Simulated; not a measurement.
# Eu2Hg4Tl, a composed functional: a self-consistent calculation at fixed positions

Program: an electronic-structure code (development build), plane waves with its own PAW datasets. The cell is a crystal's, with a point defect. It was generated, and needn't be a real material.

## Input

Lengths are in Å, energies in eV and positions fractional. Keys for the starting density, mixing and convergence are left out.

```yaml
crystal:
  lattice:
    - [5.193507, -0.009473, 0.056826]
    - [-2.562595, 4.58473, 3.824458]
    - [2.647319, -4.624501, 3.927486]
  atoms:
    - { symbol: Eu, position: [0.996837, 0.035217, 0.005046] }
    - { symbol: Eu, position: [0.997592, 0.526622, 0.518659] }
    - { symbol: Hg, position: [0.373264, 0.07235, 0.386817] }
    - { symbol: Hg, position: [0.346171, 0.603963, 0.891819] }
    - { symbol: Hg, position: [0.626447, 0.363848, 0.088263] }
    - { symbol: Hg, position: [0.665672, 0.930674, 0.59018] }
    - { symbol: Tl, position: [0.95366, 0.655369, 0.188428] }
kpoints:
  mp_grid: { grid: [4, 3, 3], shift: [0.0, 0.5, 0.0] }
magnetization:
  spin_polarized: false
scf:
  occupations: { method: fermi_dirac, width: 0.0802 }
  lower_state_search: "off"
hamiltonian:
  pseudopotentials: { kind: paw }
  xc: { exchange: pbe, correlation: lda }
basis:
  ecutwfc: 420
```

## Result

- Free energy: -84830.8891 eV per cell, -12118.6984 eV per atom (its zero depends on the PAW datasets)
- Energy extrapolated to zero smearing: -84830.6036 eV per cell
- Valence electrons: 127
- k-points at the start of the run: 19
- Spin: not polarised

Electrons near each atom are the smooth valence density's integral over a sphere (radii in Å: Eu 1.40, Hg 1.40, Tl 1.40). The spheres may overlap, only waves up to 11 Å⁻¹ are summed, and the values aren't ionic charges.

| Atom | Electrons |
|---|---|
| Eu 1 | 14.78 |
| Eu 2 | 14.83 |
| Hg 3 | 18.67 |
| Hg 4 | 18.97 |
| Hg 5 | 19.15 |
| Hg 6 | 18.65 |
| Tl 7 | 12.43 |

Long-wave Fourier components of the smooth valence density, as its integral over the cell times exp(-iG·r), in electrons:

| h k l | d, Å | Re | Im |
|---|---|---|---|
| 0 0 1 | 5.957 | 4.63 | -9.08 |
| 0 1 0 | 5.898 | 0.05 | 5.33 |
| 0 1 -1 | 4.600 | -5.59 | -4.09 |
| 1 -1 1 | 4.529 | -18.1 | 2.30 |
| 1 0 0 | 4.515 | -5.11 | 3.86 |
| 1 0 1 | 4.358 | 4.06 | -6.66 |
| 1 -1 0 | 4.271 | -11.3 | -7.45 |
| 0 1 1 | 3.875 | -31.0 | -5.64 |
| 1 -1 2 | 3.177 | -5.45 | 6.67 |
| 1 1 0 | 3.150 | -3.38 | 12.0 |
| 1 0 -1 | 3.134 | 0.21 | 1.05 |
| 1 -2 1 | 3.126 | 8.56 | 7.31 |
| 1 0 2 | 2.980 | 42.8 | -5.49 |
| 0 0 2 | 2.978 | 29.3 | -5.57 |

This state isn't known to be the ground state.
